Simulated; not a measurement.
# O6Ba2YRu, a composed functional: a self-consistent calculation at fixed positions

Program: an electronic-structure code (development build), plane waves with its own PAW datasets. The cell is strained, with displaced atoms. It was generated, and needn't be a real material.

## Input

Lengths are in Å, energies in eV and positions fractional. Keys for the starting density, mixing and convergence are left out.

```yaml
crystal:
  lattice:
    - [0.143364, 4.27284, 4.222004]
    - [4.388319, 0.021295, 4.344072]
    - [4.383834, 4.390424, 0.02578]
  atoms:
    - { symbol: O, position: [0.740458, 0.26932, 0.252972] }
    - { symbol: O, position: [0.269848, 0.730523, 0.258046] }
    - { symbol: O, position: [0.273422, 0.736328, 0.729508] }
    - { symbol: O, position: [0.727383, 0.265369, 0.736935] }
    - { symbol: O, position: [0.274833, 0.261311, 0.738008] }
    - { symbol: O, position: [0.738982, 0.736, 0.2627] }
    - { symbol: Ba, position: [0.249431, 0.248084, 0.252528] }
    - { symbol: Ba, position: [0.753624, 0.740156, 0.755659] }
    - { symbol: "Y", position: [0.997904, 0.998581, 0.012416] }
    - { symbol: Ru, position: [0.496189, 0.508352, 0.49958] }
kpoints:
  mp_grid: { grid: [4, 4, 4], shift: [0.0, 0.5, 0.0] }
magnetization:
  spin_polarized: false
scf:
  occupations: { method: fermi_dirac }
  lower_state_search: "off"
hamiltonian:
  pseudopotentials: { kind: paw }
  xc:
    exchange: { pbe: { weight: 1.0, kappa: 0.642, mu: 0.1937 } }
    correlation: pbe
basis:
  ecutwfc: 420
```

## Result

- Free energy: -24925.8535 eV per cell, -2492.5854 eV per atom (its zero depends on the PAW datasets)
- Energy extrapolated to zero smearing: -24925.7227 eV per cell
- Valence electrons: 83
- k-points at the start of the run: 32
- Spin: not polarised

Electrons near each atom are the smooth valence density's integral over a sphere (radii in Å: O 0.95, Ba 1.40, Y 1.40, Ru 1.40). The spheres may overlap, only waves up to 11 Å⁻¹ are summed, and the values aren't ionic charges.

| Atom | Electrons |
|---|---|
| O 1 | 5.60 |
| O 2 | 5.61 |
| O 3 | 5.60 |
| O 4 | 5.59 |
| O 5 | 5.60 |
| O 6 | 5.62 |
| Ba 7 | 7.32 |
| Ba 8 | 7.32 |
| Y 9 | 9.06 |
| Ru 10 | 15.41 |

Long-wave Fourier components of the smooth valence density, as its integral over the cell times exp(-iG·r), in electrons:

| h k l | d, Å | Re | Im |
|---|---|---|---|
| 1 1 1 | 5.039 | -7.93 | -0.12 |
| 0 1 0 | 5.007 | -8.40 | 0.69 |
| 0 0 1 | 4.998 | -7.15 | -0.73 |
| 1 0 0 | 4.820 | -8.47 | -0.08 |
| 1 0 1 | 4.318 | 18.8 | -0.37 |
| 0 1 1 | 4.311 | 18.8 | -1.25 |
| 1 1 0 | 4.267 | 18.8 | -0.55 |
| 1 1 2 | 3.102 | 13.3 | -2.44 |
| 1 2 1 | 3.087 | 13.3 | 0.20 |
| 0 1 -1 | 3.071 | 13.1 | -0.34 |
| 1 -1 0 | 3.002 | 12.9 | 0.23 |
| 2 1 1 | 3.001 | 12.9 | -0.45 |
| 1 0 -1 | 2.981 | 12.6 | 1.97 |
| 1 2 2 | 2.641 | -3.21 | 0.15 |

This state isn't known to be the ground state.
